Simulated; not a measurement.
# Fe4K4S8, PBE: a self-consistent calculation at fixed positions

Program: an electronic-structure code (development build), plane waves with its own PAW datasets. The cell is a slab in vacuum. It was generated, and needn't be a real material.

## Input

Lengths are in Å, energies in eV and positions fractional. Keys for the starting density, mixing and convergence are left out.

```yaml
crystal:
  lattice:
    - [6.876717, 0.0, 0.0]
    - [-1.07828, -7.616052, 0.0]
    - [0.0, 0.0, 19.816714]
  atoms:
    - { symbol: Fe, position: [0.086346, 0.1042, 0.053978], spin: 4.0 }
    - { symbol: Fe, position: [0.53019, 0.539423, 0.23203], spin: 4.0 }
    - { symbol: Fe, position: [0.314203, 0.333127, 0.145743], spin: -4.0 }
    - { symbol: Fe, position: [0.722701, 0.790246, 0.327276], spin: -4.0 }
    - { symbol: K, position: [0.588542, 0.936342, 0.111013] }
    - { symbol: K, position: [0.976087, 0.377296, 0.299242] }
    - { symbol: K, position: [0.81301, 0.520976, 0.091026] }
    - { symbol: K, position: [0.218178, 0.951329, 0.272586] }
    - { symbol: S, position: [0.356168, 0.286452, 0.029075] }
    - { symbol: S, position: [0.783179, 0.725494, 0.21526] }
    - { symbol: S, position: [0.272681, 0.640323, 0.169063] }
    - { symbol: S, position: [0.654141, 0.066643, 0.353312] }
    - { symbol: S, position: [0.028275, 0.152743, 0.158679] }
    - { symbol: S, position: [0.436419, 0.579439, 0.351843] }
    - { symbol: S, position: [0.126759, 0.821287, 0.023656] }
    - { symbol: S, position: [0.523026, 0.250678, 0.201726] }
kpoints:
  mp_grid: { grid: [3, 3, 1], shift: [0.0, 0.0, 0.0] }
magnetization:
  spin_polarized: true
scf:
  occupations: { method: cold, width: 0.0202 }
hamiltonian:
  pseudopotentials: { kind: paw }
  xc: pbe
basis:
  ecutwfc: 420
```

## Result

- Free energy: -31296.7682 eV per cell, -1956.0480 eV per atom (its zero depends on the PAW datasets)
- Energy extrapolated to zero smearing: -31296.7682 eV per cell
- Valence electrons: 148
- k-points at the start of the run: 5
- Spin: collinear
- Total spin moment of the cell: about 0.0 μB

Electrons near each atom are the smooth valence density's integral over a sphere (radii in Å: Fe 1.40, K 1.40, S 1.32). The spheres may overlap, only waves up to 11 Å⁻¹ are summed, and the values aren't ionic charges. The spin moments are the program's own, from other spheres that don't overlap.

| Atom | Electrons | Spin moment, μB |
|---|---|---|
| Fe 1 | 15.56 | 2.96 |
| Fe 2 | 15.70 | 2.82 |
| Fe 3 | 15.97 | -2.58 |
| Fe 4 | 15.23 | -3.19 |
| K 5 | 7.83 | 0.00 |
| K 6 | 7.80 | 0.00 |
| K 7 | 7.82 | 0.00 |
| K 8 | 7.82 | 0.00 |
| S 9 | 5.26 | 0.03 |
| S 10 | 5.45 | 0.02 |
| S 11 | 5.22 | 0.02 |
| S 12 | 5.14 | -0.29 |
| S 13 | 5.43 | 0.01 |
| S 14 | 5.15 | -0.05 |
| S 15 | 5.11 | 0.28 |
| S 16 | 5.58 | -0.04 |

Long-wave Fourier components of the smooth valence density, as its integral over the cell times exp(-iG·r), in electrons:

| h k l | d, Å | Re | Im |
|---|---|---|---|
| 0 0 1 | 19.817 | 42.9 | -108 |
| 0 0 2 | 9.908 | -33.0 | -32.2 |
| 0 1 0 | 7.616 | -4.83 | -3.16 |
| 0 1 1 | 7.109 | 6.42 | -7.85 |
| 0 1 -1 | 7.109 | 0.80 | -30.7 |
| 1 0 0 | 6.809 | -11.9 | -5.10 |
| 0 0 3 | 6.606 | 9.15 | -6.99 |
| 1 0 1 | 6.439 | 12.5 | -5.64 |
| 1 0 -1 | 6.439 | 5.89 | -40.2 |
| 0 1 2 | 6.038 | -3.73 | -7.71 |
| 0 1 -2 | 6.038 | 44.5 | -18.2 |
| 1 0 2 | 5.612 | -1.32 | -14.7 |
| 1 0 -2 | 5.612 | 46.5 | -11.5 |
| 1 -1 0 | 5.471 | 47.9 | 6.09 |

This state isn't known to be the ground state.
